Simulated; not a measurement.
# O6H6Y2, r2SCAN: a self-consistent calculation at fixed positions

Program: an electronic-structure code (development build), plane waves with its own PAW datasets. The cell comes from a database entry, at a slightly scaled volume.

## Input

Lengths are in Å, energies in eV and positions fractional. Keys for the starting density, mixing and convergence are left out.

```yaml
crystal:
  lattice:
    - [6.274487, 0.0, 0.0]
    - [-3.137243, 5.43387, 0.0]
    - [0.0, 0.0, 3.551634]
  atoms:
    - { symbol: O, position: [0.3958, 0.3116, 0.25] }
    - { symbol: O, position: [0.0842, 0.3958, 0.75] }
    - { symbol: O, position: [0.6884, 0.0842, 0.25] }
    - { symbol: O, position: [0.6042, 0.6884, 0.75] }
    - { symbol: O, position: [0.9158, 0.6042, 0.25] }
    - { symbol: O, position: [0.3116, 0.9158, 0.75] }
    - { symbol: H, position: [0.258456, 0.143656, 0.25] }
    - { symbol: H, position: [0.1148, 0.258456, 0.75] }
    - { symbol: H, position: [0.856344, 0.1148, 0.25] }
    - { symbol: H, position: [0.741544, 0.856344, 0.75] }
    - { symbol: H, position: [0.8852, 0.741544, 0.25] }
    - { symbol: H, position: [0.143656, 0.8852, 0.75] }
    - { symbol: "Y", position: [0.33333, 0.66667, 0.25] }
    - { symbol: "Y", position: [0.66666, 0.33333, 0.75] }
kpoints:
  mp_grid: { grid: [4, 4, 5], shift: [0.0, 0.0, 0.0] }
magnetization:
  spin_polarized: false
scf:
  occupations: { method: fermi_dirac, width: 0.0226 }
  lower_state_search: "off"
hamiltonian:
  pseudopotentials: { kind: paw }
  xc: r2scan
basis:
  ecutwfc: 500
```

## Result

- Free energy: -11240.4185 eV per cell, -802.8870 eV per atom (its zero depends on the PAW datasets)
- Energy extrapolated to zero smearing: -11240.4185 eV per cell
- Valence electrons: 64
- k-points at the start of the run: 12
- Spin: not polarised

Electrons near each atom are the smooth valence density's integral over a sphere (radii in Å: O 0.95, H 0.66, Y 1.40). The spheres may overlap, only waves up to 11 Å⁻¹ are summed, and the values aren't ionic charges.

| Atom | Electrons |
|---|---|
| O 1 | 5.89 |
| O 2 | 5.89 |
| O 3 | 5.89 |
| O 4 | 5.89 |
| O 5 | 5.89 |
| O 6 | 5.89 |
| H 7 | 1.05 |
| H 8 | 1.05 |
| H 9 | 1.05 |
| H 10 | 1.05 |
| H 11 | 1.05 |
| H 12 | 1.05 |
| Y 13 | 8.80 |
| Y 14 | 8.80 |

Long-wave Fourier components of the smooth valence density, as its integral over the cell times exp(-iG·r), in electrons:

| h k l | d, Å | Re | Im |
|---|---|---|---|
| 1 0 0 | 5.434 | -9.84 | 0.00 |
| 0 1 0 | 5.434 | -9.84 | 0.00 |
| 1 -1 0 | 5.434 | -9.84 | 0.00 |
| 1 1 0 | 3.137 | -0.17 | 0.00 |
| 1 -2 0 | 3.137 | -0.17 | 0.00 |
| 2 -1 0 | 3.137 | -0.17 | 0.00 |
| 0 1 1 | 2.973 | 1.06 | 0.00 |
| 0 1 -1 | 2.973 | -1.06 | 0.00 |
| 1 0 1 | 2.973 | -1.06 | 0.00 |
| 1 0 -1 | 2.973 | 1.06 | 0.00 |
| 1 -1 1 | 2.973 | 1.06 | 0.00 |
| 1 -1 -1 | 2.973 | -1.06 | 0.00 |
| 2 0 0 | 2.717 | -5.64 | 0.00 |
| 0 2 0 | 2.717 | -5.64 | 0.00 |

This state isn't known to be the ground state.
